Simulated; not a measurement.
# Tl2Ga4Ag2, r2SCAN: a self-consistent calculation at fixed positions

Program: an electronic-structure code (development build), plane waves with its own PAW datasets. The cell is a known structure type with other elements put in, at an estimated volume. It was generated, and needn't be a real material.

## Input

Lengths are in Å, energies in eV and positions fractional. Keys for the starting density, mixing and convergence are left out.

```yaml
crystal:
  lattice:
    - [0.0, 5.983399, 0.0]
    - [5.983399, 0.0, 0.0]
    - [2.991699, 2.991699, -5.844019]
  atoms:
    - { symbol: Tl, position: [0.5, 0.5, 0.0] }
    - { symbol: Tl, position: [0.25, 0.75, 0.5] }
    - { symbol: Ga, position: [0.375, 0.3868, 0.75] }
    - { symbol: Ga, position: [0.6132, 0.125, 0.25] }
    - { symbol: Ga, position: [0.875, 0.8632, 0.75] }
    - { symbol: Ga, position: [0.1368, 0.625, 0.25] }
    - { symbol: Ag, position: [0.0, 0.0, 0.0] }
    - { symbol: Ag, position: [0.75, 0.25, 0.5] }
kpoints:
  mp_grid: { grid: [4, 4, 3], shift: [0.5, 0.5, 0.5] }
magnetization:
  spin_polarized: false
scf:
  occupations: { method: gaussian, width: 0.2403 }
  lower_state_search: "off"
hamiltonian:
  pseudopotentials: { kind: paw }
  xc: r2scan
basis:
  ecutwfc: 500
```

## Result

- Free energy: -53281.4920 eV per cell, -6660.1865 eV per atom (its zero depends on the PAW datasets)
- Energy extrapolated to zero smearing: -53281.4422 eV per cell
- Valence electrons: 116
- k-points at the start of the run: 16
- Spin: not polarised

Electrons near each atom are the smooth valence density's integral over a sphere (radii in Å: Tl 1.40, Ga 1.40, Ag 1.40). The spheres may overlap, only waves up to 11 Å⁻¹ are summed, and the values aren't ionic charges.

| Atom | Electrons |
|---|---|
| Tl 1 | 11.62 |
| Tl 2 | 11.62 |
| Ga 3 | 12.07 |
| Ga 4 | 12.07 |
| Ga 5 | 12.07 |
| Ga 6 | 12.07 |
| Ag 7 | 18.15 |
| Ag 8 | 18.15 |

Long-wave Fourier components of the smooth valence density, as its integral over the cell times exp(-iG·r), in electrons:

| h k l | d, Å | Re | Im |
|---|---|---|---|
| 0 1 0 | 5.326 | 4.91 | -4.91 |
| 0 1 1 | 5.326 | 4.92 | 4.92 |
| 1 0 0 | 5.326 | 4.91 | 4.91 |
| 1 0 1 | 5.326 | 4.92 | -4.92 |
| 1 1 0 | 3.427 | 43.2 | 38.5 |
| 1 1 2 | 3.427 | 43.2 | -38.5 |
| 1 -1 1 | 3.427 | 43.2 | 38.5 |
| 1 -1 -1 | 3.427 | 43.2 | -38.5 |
| 0 1 2 | 3.265 | 6.80 | -6.80 |
| 0 1 -1 | 3.265 | 6.80 | 6.80 |
| 1 0 2 | 3.265 | 6.80 | 6.80 |
| 1 0 -1 | 3.265 | 6.80 | -6.80 |
| 0 2 1 | 2.992 | 2.99 | 0.01 |
| 2 0 1 | 2.992 | 2.99 | 0.01 |

This state isn't known to be the ground state.
